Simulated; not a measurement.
# Si2Yb, LDA: a self-consistent calculation at fixed positions

Program: an electronic-structure code (development build), plane waves with its own PAW datasets. The cell is a known structure type with other elements put in, then strained and with its atoms displaced. It was generated, and needn't be a real material.

## Input

Lengths are in Å, energies in eV and positions fractional. Keys for the starting density, mixing and convergence are left out.

```yaml
crystal:
  lattice:
    - [1.879052, 3.272499, 0.010483]
    - [-1.798948, 3.226251, -0.020978]
    - [0.036194, -0.006971, 4.265023]
  atoms:
    - { symbol: Si, position: [0.33982, 0.321683, 0.487225] }
    - { symbol: Si, position: [0.695332, 0.684423, 0.496526] }
    - { symbol: Yb, position: [0.970162, 0.000462, 0.023729] }
kpoints:
  mp_grid: { grid: [6, 6, 4], shift: [0.5, 0.5, 0.0] }
magnetization:
  spin_polarized: false
scf:
  occupations: { method: fermi_dirac }
  lower_state_search: "off"
hamiltonian:
  pseudopotentials: { kind: paw }
  xc: lda
basis:
  ecutwfc: 420
```

## Result

- Free energy: -14778.6812 eV per cell, -4926.2271 eV per atom (its zero depends on the PAW datasets)
- Energy extrapolated to zero smearing: -14778.6514 eV per cell
- Valence electrons: 32
- k-points at the start of the run: 72
- Spin: not polarised

Electrons near each atom are the smooth valence density's integral over a sphere (radii in Å: Si 1.40, Yb 1.40). The spheres may overlap, only waves up to 11 Å⁻¹ are summed, and the values aren't ionic charges.

| Atom | Electrons |
|---|---|
| Si 1 | 4.14 |
| Si 2 | 4.14 |
| Yb 3 | 22.24 |

Long-wave Fourier components of the smooth valence density, as its integral over the cell times exp(-iG·r), in electrons:

| h k l | d, Å | Re | Im |
|---|---|---|---|
| 0 0 1 | 4.264 | 14.9 | -3.14 |
| 1 1 0 | 3.249 | 15.1 | 3.42 |
| 1 0 0 | 3.235 | 15.7 | 3.36 |
| 0 1 0 | 3.166 | 15.9 | -0.03 |
| 1 0 1 | 2.594 | 15.5 | 0.53 |
| 1 1 -1 | 2.589 | 14.9 | 4.73 |
| 1 1 1 | 2.580 | 15.8 | 0.45 |
| 0 1 -1 | 2.562 | 15.2 | 2.12 |
| 1 0 -1 | 2.561 | 14.5 | 4.78 |
| 0 1 1 | 2.522 | 14.9 | -2.20 |
| 0 0 2 | 2.132 | 12.4 | -3.66 |
| 2 1 0 | 1.887 | 10.2 | 4.06 |
| 1 2 0 | 1.846 | 10.4 | 1.98 |
| 1 -1 0 | 1.838 | 10.3 | 2.06 |

This state isn't known to be the ground state.
